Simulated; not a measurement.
# F8Zn2Sr2, PBE: a self-consistent calculation at fixed positions

Program: an electronic-structure code (development build), plane waves with its own PAW datasets. The cell is disordered. It was generated, and needn't be a real material.

## Input

Lengths are in Å, energies in eV and positions fractional. Keys for the starting density, mixing and convergence are left out.

```yaml
crystal:
  lattice:
    - [5.063014, -0.544422, 0.111611]
    - [0.502959, 6.34909, 0.432477]
    - [-0.850353, -0.086278, 5.506741]
  atoms:
    - { symbol: F, position: [0.407537, 0.185229, 0.894585] }
    - { symbol: F, position: [0.827352, 0.124375, 0.082047] }
    - { symbol: F, position: [0.018575, 0.274402, 0.409401] }
    - { symbol: F, position: [0.137131, 0.019615, 0.97718] }
    - { symbol: F, position: [0.497249, 0.528331, 0.271478] }
    - { symbol: F, position: [0.245818, 0.116723, 0.601766] }
    - { symbol: F, position: [0.289941, 0.412799, 0.634351] }
    - { symbol: F, position: [0.088297, 0.323576, 0.104174] }
    - { symbol: Zn, position: [0.4738, 0.072561, 0.283215] }
    - { symbol: Zn, position: [0.707845, 0.303282, 0.656493] }
    - { symbol: Sr, position: [0.018139, 0.698992, 0.323434] }
    - { symbol: Sr, position: [0.575129, 0.80027, 0.778176] }
kpoints:
  mp_grid: { grid: [4, 3, 3], shift: [0.5, 0.5, 0.5] }
magnetization:
  spin_polarized: false
scf:
  occupations: { method: fermi_dirac }
  lower_state_search: "off"
hamiltonian:
  pseudopotentials: { kind: paw }
  xc: pbe
basis:
  ecutwfc: 420
```

## Result

- Free energy: -20181.4926 eV per cell, -1681.7911 eV per atom (its zero depends on the PAW datasets)
- Energy extrapolated to zero smearing: -20181.3691 eV per cell
- Valence electrons: 100
- k-points at the start of the run: 18
- Spin: not polarised

Electrons near each atom are the smooth valence density's integral over a sphere (radii in Å: F 0.96, Zn 1.40, Sr 1.40). The spheres may overlap, only waves up to 11 Å⁻¹ are summed, and the values aren't ionic charges.

| Atom | Electrons |
|---|---|
| F 1 | 6.65 |
| F 2 | 6.62 |
| F 3 | 6.61 |
| F 4 | 6.64 |
| F 5 | 6.61 |
| F 6 | 6.64 |
| F 7 | 6.65 |
| F 8 | 6.58 |
| Zn 9 | 10.97 |
| Zn 10 | 10.84 |
| Sr 11 | 7.94 |
| Sr 12 | 7.95 |

Long-wave Fourier components of the smooth valence density, as the integral over the cell of the density times exp(-iG·r), in electrons:

| h k l | d, Å | Re | Im |
|---|---|---|---|
| 0 1 0 | 6.377 | 8.77 | -31.0 |
| 0 0 1 | 5.523 | -3.41 | -4.54 |
| 1 0 0 | 5.050 | -6.48 | -9.21 |
| 0 1 1 | 4.252 | 16.2 | 1.15 |
| 0 1 -1 | 4.102 | 8.44 | 1.48 |
| 1 -1 0 | 4.001 | 1.46 | -1.19 |
| 1 0 -1 | 3.989 | 4.20 | 9.24 |
| 1 1 0 | 3.918 | -7.25 | -4.87 |
| 1 0 1 | 3.511 | 2.07 | -7.60 |
| 1 -1 -1 | 3.450 | 0.61 | -1.92 |
| 1 1 -1 | 3.318 | -1.75 | -3.92 |
| 0 2 0 | 3.189 | -7.31 | -8.66 |
| 1 1 1 | 3.086 | 4.54 | 1.13 |
| 1 -1 1 | 3.065 | 7.99 | 8.20 |

This state isn't known to be the ground state.
